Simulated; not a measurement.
# CuO2Cr, PBEsol: a self-consistent calculation at fixed positions

Program: an electronic-structure code (development build), plane waves with its own PAW datasets. The cell matches entry 8104066 of the Crystallography Open Database, at 1.034 times its volume per atom.

## Input

Lengths are in Å, energies in eV and positions fractional. Keys for the starting density, mixing and convergence are left out.

```yaml
crystal:
  lattice:
    - [1.50328886, 0.86792762, 5.76360162]
    - [-1.50328886, 0.86792762, 5.76360162]
    - [0.0, -1.73584513, 5.76360162]
  atoms:
    - { symbol: Cu, position: [0.0, 0.0, 0.0], spin: 1, spin_axis: [1.0, 0.0, 0.0] }
    - { symbol: O, position: [0.10792, 0.10792, 0.10792] }
    - { symbol: O, position: [0.89208, 0.89208, 0.89208] }
    - { symbol: Cr, position: [0.5, 0.5, 0.5], spin: 3, spin_axis: [1.0, 0.0, 0.0] }
kpoints:
  mp_grid: { grid: [7, 7, 7], shift: [0.5, 0.5, 0.5] }
magnetization:
  noncollinear: true
  spin_orbit: false
  spin_spiral: { q: [0.5, 0.0, 0.0] }
scf:
  occupations: { method: fermi_dirac }
hamiltonian:
  pseudopotentials: { kind: paw }
  xc: pbesol
basis:
  ecutwfc: 420
```

## Result

- Free energy: -11060.1732 eV per cell, -2765.0433 eV per atom (its zero depends on the PAW datasets)
- Energy extrapolated to zero smearing: -11060.1730 eV per cell
- Valence electrons: 45
- k-points at the start of the run: 100
- Spin: spinor wavefunctions

Electrons near each atom are the smooth valence density's integral over a sphere (radii in Å: Cu 1.40, O 0.95, Cr 1.40). The spheres may overlap, only waves up to 11 Å⁻¹ are summed, and the values aren't ionic charges. The spin moments are the program's own, under a smooth weight round each atom that overlaps its neighbours', so an atom can show some of a neighbour's spin and they needn't add up to the total. Each is in the spiral's frame at its atom.

| Atom | Electrons | Spin moment (x, y, z), μB |
|---|---|---|
| Cu 1 | 18.82 | 0.00, 0.00, 0.00 |
| O 2 | 5.71 | 0.04, 0.10, 0.00 |
| O 3 | 5.71 | 0.04, -0.10, 0.00 |
| Cr 4 | 13.98 | 2.52, 0.00, 0.00 |

Long-wave Fourier components of the smooth valence density, as its integral over the cell times exp(-iG·r), in electrons:

| h k l | d, Å | Re | Im |
|---|---|---|---|
| 1 1 1 | 5.764 | 0.27 | 0.00 |
| 2 2 2 | 2.882 | 18.2 | 0.00 |
| 0 1 0 | 2.575 | 11.2 | 0.00 |
| 1 0 0 | 2.575 | 11.2 | 0.00 |
| 0 0 1 | 2.575 | 11.2 | 0.00 |
| 0 1 1 | 2.493 | 23.0 | 0.00 |
| 1 0 1 | 2.493 | 23.0 | 0.00 |
| 1 1 0 | 2.493 | 23.0 | 0.00 |
| 1 2 1 | 2.230 | 13.5 | 0.00 |
| 1 1 2 | 2.230 | 13.5 | 0.00 |
| 2 1 1 | 2.230 | 13.5 | 0.00 |
| 1 2 2 | 2.080 | -1.27 | 0.00 |
| 2 1 2 | 2.080 | -1.28 | 0.00 |
| 2 2 1 | 2.080 | -1.28 | 0.00 |

This state isn't known to be the ground state.
